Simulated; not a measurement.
# KScF6Na, a composed functional: a self-consistent calculation at fixed positions

Program: an electronic-structure code (development build), plane waves with its own PAW datasets. The cell is a crystal's, with a point defect. It was generated, and needn't be a real material.

## Input

Lengths are in Å, energies in eV and positions fractional. Keys for the starting density, mixing and convergence are left out.

```yaml
crystal:
  lattice:
    - [-0.08269, 4.425758, 4.41175]
    - [4.226262, 0.021567, 4.307493]
    - [4.26024, 4.355479, -0.012411]
  atoms:
    - { symbol: K, position: [0.246508, 0.245044, 0.25746] }
    - { symbol: Sc, position: [0.008127, 0.990987, 0.994584] }
    - { symbol: F, position: [0.766972, 0.229029, 0.226089] }
    - { symbol: F, position: [0.241706, 0.757568, 0.232983] }
    - { symbol: F, position: [0.235076, 0.770018, 0.758754] }
    - { symbol: F, position: [0.772996, 0.227014, 0.759145] }
    - { symbol: F, position: [0.231596, 0.24009, 0.753783] }
    - { symbol: F, position: [0.769404, 0.753674, 0.235362] }
    - { symbol: Na, position: [0.495605, 0.48802, 0.505403] }
kpoints:
  mp_grid: { grid: [4, 4, 4], shift: [0.5, 0.0, 0.0] }
magnetization:
  spin_polarized: false
scf:
  occupations: { method: fermi_dirac }
  lower_state_search: "off"
hamiltonian:
  pseudopotentials: { kind: paw }
  xc: { exchange: pbe, correlation: pbe }
basis:
  ecutwfc: 420
```

## Result

- Free energy: -10020.1502 eV per cell, -1113.3500 eV per atom (its zero depends on the PAW datasets)
- Energy extrapolated to zero smearing: -10020.0080 eV per cell
- Valence electrons: 71
- k-points at the start of the run: 32
- Spin: not polarised

Electrons near each atom are the smooth valence density's integral over a sphere (radii in Å: K 1.40, Sc 1.40, F 0.96, Na 1.40). The spheres may overlap, only waves up to 11 Å⁻¹ are summed, and the values aren't ionic charges.

| Atom | Electrons |
|---|---|
| K 1 | 7.78 |
| Sc 2 | 10.08 |
| F 3 | 6.65 |
| F 4 | 6.64 |
| F 5 | 6.68 |
| F 6 | 6.63 |
| F 7 | 6.64 |
| F 8 | 6.62 |
| Na 9 | 8.39 |

Long-wave Fourier components of the smooth valence density, as its integral over the cell times exp(-iG·r), in electrons:

| h k l | d, Å | Re | Im |
|---|---|---|---|
| 1 0 0 | 5.114 | 4.96 | -7.66 |
| 0 0 1 | 5.006 | 3.46 | -6.18 |
| 1 1 1 | 4.984 | 4.75 | 6.81 |
| 0 1 0 | 4.953 | 4.31 | -6.85 |
| 1 0 1 | 4.379 | 21.7 | 1.17 |
| 1 1 0 | 4.364 | 21.7 | 0.24 |
| 0 1 1 | 4.283 | 21.7 | 2.10 |
| 2 1 1 | 3.124 | 7.68 | 0.84 |
| 1 0 -1 | 3.099 | 7.52 | 0.44 |
| 1 -1 0 | 3.079 | 7.61 | -0.18 |
| 0 1 -1 | 3.059 | 7.30 | 0.68 |
| 1 1 2 | 3.046 | 7.52 | -0.12 |
| 1 2 1 | 3.017 | 7.42 | 1.32 |
| 2 1 0 | 2.666 | -2.03 | 3.30 |

This state isn't known to be the ground state.
